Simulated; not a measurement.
# Hg7I4O4, PBE: a self-consistent calculation at fixed positions

Program: an electronic-structure code (development build), plane waves with its own PAW datasets. The cell is a crystal's, with a point defect. It was generated, and needn't be a real material.

## Input

Lengths are in Å, energies in eV and positions fractional. Keys for the starting density, mixing and convergence are left out.

```yaml
crystal:
  lattice:
    - [-0.000622, 6.86484, -0.042675]
    - [8.686784, -3.433205, -0.026663]
    - [1.366743, 0.040005, -6.425114]
  atoms:
    - { symbol: Hg, position: [0.767398, 0.850005, 0.791039] }
    - { symbol: Hg, position: [0.900635, 0.142695, 0.728522] }
    - { symbol: Hg, position: [0.230273, 0.146857, 0.231936] }
    - { symbol: Hg, position: [0.1037, 0.851791, 0.272031] }
    - { symbol: Hg, position: [0.855664, 0.514259, 0.703046] }
    - { symbol: Hg, position: [0.653371, 0.508794, 0.196945] }
    - { symbol: Hg, position: [0.147692, 0.475589, 0.292591] }
    - { symbol: I, position: [0.45764, 0.236998, 0.650873] }
    - { symbol: I, position: [0.231719, 0.778258, 0.822498] }
    - { symbol: I, position: [0.550145, 0.76755, 0.326344] }
    - { symbol: I, position: [0.782803, 0.22034, 0.202381] }
    - { symbol: O, position: [0.66137, 0.610108, 0.83729] }
    - { symbol: O, position: [0.054706, 0.398582, 0.663223] }
    - { symbol: O, position: [0.343234, 0.395844, 0.150901] }
    - { symbol: O, position: [0.954039, 0.614532, 0.362591] }
kpoints:
  mp_grid: { grid: [3, 2, 3], shift: [0.0, 0.5, 0.5] }
magnetization:
  spin_polarized: false
scf:
  occupations: { method: fermi_dirac }
  lower_state_search: "off"
hamiltonian:
  pseudopotentials: { kind: paw }
  xc: pbe
basis:
  ecutwfc: 420
```

## Result

- Free energy: -129006.8653 eV per cell, -8600.4577 eV per atom (its zero depends on the PAW datasets)
- Energy extrapolated to zero smearing: -129006.7048 eV per cell
- Valence electrons: 232
- k-points at the start of the run: 9
- Spin: not polarised

Electrons near each atom are the smooth valence density's integral over a sphere (radii in Å: Hg 1.40, I 1.40, O 0.95). The spheres may overlap, only waves up to 11 Å⁻¹ are summed, and the values aren't ionic charges.

| Atom | Electrons |
|---|---|
| Hg 1 | 18.69 |
| Hg 2 | 18.61 |
| Hg 3 | 18.63 |
| Hg 4 | 18.68 |
| Hg 5 | 18.64 |
| Hg 6 | 18.57 |
| Hg 7 | 18.59 |
| I 8 | 15.00 |
| I 9 | 15.01 |
| I 10 | 15.04 |
| I 11 | 15.05 |
| O 12 | 5.54 |
| O 13 | 5.51 |
| O 14 | 5.62 |
| O 15 | 5.59 |

Long-wave Fourier components of the smooth valence density, as its integral over the cell times exp(-iG·r), in electrons:

| h k l | d, Å | Re | Im |
|---|---|---|---|
| 0 1 0 | 8.486 | -20.0 | 0.99 |
| 0 0 1 | 6.417 | -7.29 | -18.4 |
| 1 -1 0 | 6.370 | 6.74 | -11.9 |
| 1 0 0 | 6.357 | 24.8 | 14.1 |
| 0 1 1 | 5.742 | 0.20 | 20.2 |
| 1 0 1 | 4.738 | -41.9 | 13.1 |
| 1 -1 -1 | 4.684 | 16.8 | 9.42 |
| 0 1 -1 | 4.662 | 9.96 | -8.56 |
| 1 -1 1 | 4.373 | 2.83 | -10.3 |
| 1 -2 0 | 4.372 | 8.44 | 12.1 |
| 1 1 0 | 4.360 | -0.88 | -14.0 |
| 1 0 -1 | 4.323 | 29.8 | -4.42 |
| 0 2 0 | 4.243 | -15.6 | 0.07 |
| 0 2 1 | 3.948 | 2.54 | -8.63 |

This state isn't known to be the ground state.
